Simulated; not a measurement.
# H2Cl2, HSE06: a self-consistent calculation at fixed positions

Program: an electronic-structure code (development build), plane waves with its own PAW datasets. The cell is strained, with displaced atoms. It was generated, and needn't be a real material.

## Input

Lengths are in Å, energies in eV and positions fractional. Keys for the starting density, mixing and convergence are left out.

```yaml
crystal:
  lattice:
    - [-2.557619, 0.009774, 2.957762]
    - [0.010115, -5.420862, -0.009257]
    - [2.547693, 0.000261, 2.949152]
  atoms:
    - { symbol: H, position: [0.904921, 0.851181, 0.048173] }
    - { symbol: H, position: [0.087608, 0.321028, 0.955921] }
    - { symbol: Cl, position: [0.738988, 0.981114, 0.281542] }
    - { symbol: Cl, position: [0.251988, 0.51807, 0.776986] }
kpoints:
  mp_grid: { grid: [3, 2, 3], shift: [0, 0, 0] }
magnetization:
  spin_polarized: false
scf:
  occupations: { method: fermi_dirac, width: 0.0165 }
hamiltonian:
  pseudopotentials: { kind: paw }
  xc: hse06
basis:
  ecutwfc: 420
```

## Result

The hybrid ran on the mesh above. Its free energy and density were then corrected to a 5×4×5 mesh, by adding the change that a PBE run showed between the two meshes.

- Free energy: -2193.9491 eV per cell, -548.4873 eV per atom (its zero depends on the PAW datasets)
- Valence electrons: 16
- k-points at the start of the run: 10
- Spin: not polarised

Electrons near each atom are the smooth valence density's integral over a sphere (radii in Å: H 0.66, Cl 1.28). The spheres may overlap, only waves up to 11 Å⁻¹ are summed, and the values aren't ionic charges.

| Atom | Electrons |
|---|---|
| H 1 | 0.80 |
| H 2 | 0.65 |
| Cl 3 | 6.38 |
| Cl 4 | 6.28 |

Long-wave Fourier components of the smooth valence density, as its integral over the cell times exp(-iG·r), in electrons:

| h k l | d, Å | Re | Im |
|---|---|---|---|
| 0 1 0 | 5.421 | 0.07 | 1.25 |
| 1 0 0 | 3.869 | 0.74 | 0.04 |
| 0 0 1 | 3.856 | 1.14 | -0.08 |
| 1 -1 0 | 3.157 | 0.46 | 7.80 |
| 0 1 1 | 3.143 | -0.89 | -7.54 |
| 1 1 0 | 3.142 | -0.70 | 7.64 |
| 0 1 -1 | 3.141 | -1.59 | 7.43 |
| 1 0 1 | 2.953 | 7.57 | -1.00 |
| 0 2 0 | 2.710 | 5.45 | 1.00 |
| 1 -1 1 | 2.597 | 0.18 | -0.28 |
| 1 1 1 | 2.590 | 0.00 | 0.87 |
| 1 0 -1 | 2.553 | -4.73 | -1.09 |
| 1 -1 -1 | 2.313 | 0.33 | 0.71 |
| 1 1 -1 | 2.306 | -0.31 | -0.23 |

This state isn't known to be the ground state.
